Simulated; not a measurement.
# H2Y2C, a composed functional: a self-consistent calculation at fixed positions

Program: an electronic-structure code (development build), plane waves with its own PAW datasets. The cell is strained, with displaced atoms. It was generated, and needn't be a real material.

## Input

Lengths are in Å, energies in eV and positions fractional. Keys for the starting density, mixing and convergence are left out.

```yaml
crystal:
  lattice:
    - [1.683361, 3.013296, -0.011588]
    - [-1.77245, 3.064732, -0.034938]
    - [0.038308, -0.044069, 5.921319]
  atoms:
    - { symbol: H, position: [0.371486, 0.309496, 0.607427] }
    - { symbol: H, position: [0.670063, 0.659264, 0.411924] }
    - { symbol: "Y", position: [0.310526, 0.367887, 0.247397] }
    - { symbol: "Y", position: [0.695249, 0.652319, 0.778485] }
    - { symbol: C, position: [0.051067, 0.945219, 0.994348] }
kpoints:
  mp_grid: { grid: [4, 4, 2], shift: [0, 0, 0] }
magnetization:
  spin_polarized: false
scf:
  occupations: { method: cold, width: 0.0984 }
hamiltonian:
  pseudopotentials: { kind: paw }
  xc:
    exchange: pbe
    correlation: pbe
    exx: { coeff: 0.31, omega: 0.173 }
basis:
  ecutwfc: 420
```

## Result

The hybrid ran on the mesh above. Its free energy and density were then corrected to a 6×6×3 mesh, by adding the change that a PBE run showed between the two meshes.

- Free energy: -7988.7823 eV per cell, -1597.7565 eV per atom (its zero depends on the PAW datasets)
- Valence electrons: 28
- k-points at the start of the run: 20
- Spin: not polarised

Electrons near each atom are the smooth valence density's integral over a sphere (radii in Å: H 0.66, Y 1.40, C 1.06). The spheres may overlap, only waves up to 11 Å⁻¹ are summed, and the values aren't ionic charges.

| Atom | Electrons |
|---|---|
| H 1 | 0.72 |
| H 2 | 0.73 |
| Y 3 | 9.03 |
| Y 4 | 9.12 |
| C 5 | 3.80 |

Long-wave Fourier components of the smooth valence density, as its integral over the cell times exp(-iG·r), in electrons:

| h k l | d, Å | Re | Im |
|---|---|---|---|
| 0 0 1 | 5.920 | 3.96 | 0.11 |
| 0 1 0 | 3.042 | -5.07 | 1.26 |
| 1 1 0 | 3.038 | -3.61 | 0.54 |
| 1 0 0 | 2.966 | -2.30 | -0.62 |
| 0 0 2 | 2.960 | -7.11 | 1.75 |
| 0 1 -1 | 2.726 | 8.71 | 0.85 |
| 1 1 -1 | 2.719 | -4.94 | 0.01 |
| 1 1 1 | 2.687 | 9.38 | -1.04 |
| 0 1 1 | 2.685 | -4.28 | 1.99 |
| 1 0 1 | 2.656 | -5.30 | 0.00 |
| 1 0 -1 | 2.648 | 10.2 | -0.30 |
| 0 1 -2 | 2.142 | 6.95 | 1.08 |
| 1 1 -2 | 2.136 | 2.38 | 0.04 |
| 1 1 2 | 2.105 | 6.05 | -0.94 |

This state isn't known to be the ground state.
